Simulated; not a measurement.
# ZrAs, PBE: a self-consistent calculation at fixed positions

Program: an electronic-structure code (development build), plane waves with its own PAW datasets. The cell is a known structure type with other elements put in, at an estimated volume. It was generated, and needn't be a real material.

## Input

Lengths are in Å, energies in eV and positions fractional. Keys for the starting density, mixing and convergence are left out.

```yaml
crystal:
  lattice:
    - [0.0, 2.75877, 2.75877]
    - [2.75877, 0.0, 2.75877]
    - [2.75877, 2.75877, 0.0]
  atoms:
    - { symbol: Zr, position: [0.0, 0.0, 0.0] }
    - { symbol: As, position: [0.5, 0.5, 0.5] }
kpoints:
  mp_grid: { grid: [6, 6, 6], shift: [0.0, 0.0, 0.0] }
magnetization:
  spin_polarized: false
scf:
  occupations: { method: methfessel_paxton, width: 0.0117 }
  lower_state_search: "off"
hamiltonian:
  pseudopotentials: { kind: paw }
  xc: pbe
basis:
  ecutwfc: 420
```

## Result

- Free energy: -9042.1409 eV per cell, -4521.0704 eV per atom (its zero depends on the PAW datasets)
- Energy extrapolated to zero smearing: -9042.1408 eV per cell
- Valence electrons: 27
- k-points at the start of the run: 16
- Spin: not polarised

Electrons near each atom are the smooth valence density's integral over a sphere (radii in Å: Zr 1.40, As 1.40). The spheres may overlap, only waves up to 11 Å⁻¹ are summed, and the values aren't ionic charges.

| Atom | Electrons |
|---|---|
| Zr 1 | 9.98 |
| As 2 | 14.36 |

Long-wave Fourier components of the smooth valence density, as the integral over the cell of the density times exp(-iG·r), in electrons:

| h k l | d, Å | Re | Im |
|---|---|---|---|
| 0 0 1 | 3.186 | -4.22 | 0.00 |
| 0 1 0 | 3.186 | -4.22 | 0.00 |
| 1 0 0 | 3.186 | -4.22 | 0.00 |
| 1 1 1 | 3.186 | -4.22 | 0.00 |
| 0 1 1 | 2.759 | 14.8 | 0.00 |
| 1 0 1 | 2.759 | 14.8 | 0.00 |
| 1 1 0 | 2.759 | 14.8 | 0.00 |
| 0 1 -1 | 1.951 | 9.95 | 0.00 |
| 1 0 -1 | 1.951 | 9.95 | 0.00 |
| 1 1 2 | 1.951 | 9.95 | 0.00 |
| 1 2 1 | 1.951 | 9.95 | 0.00 |
| 1 -1 0 | 1.951 | 9.95 | 0.00 |
| 2 1 1 | 1.951 | 9.95 | 0.00 |
| 0 1 2 | 1.664 | -3.72 | 0.00 |

This state isn't known to be the ground state.
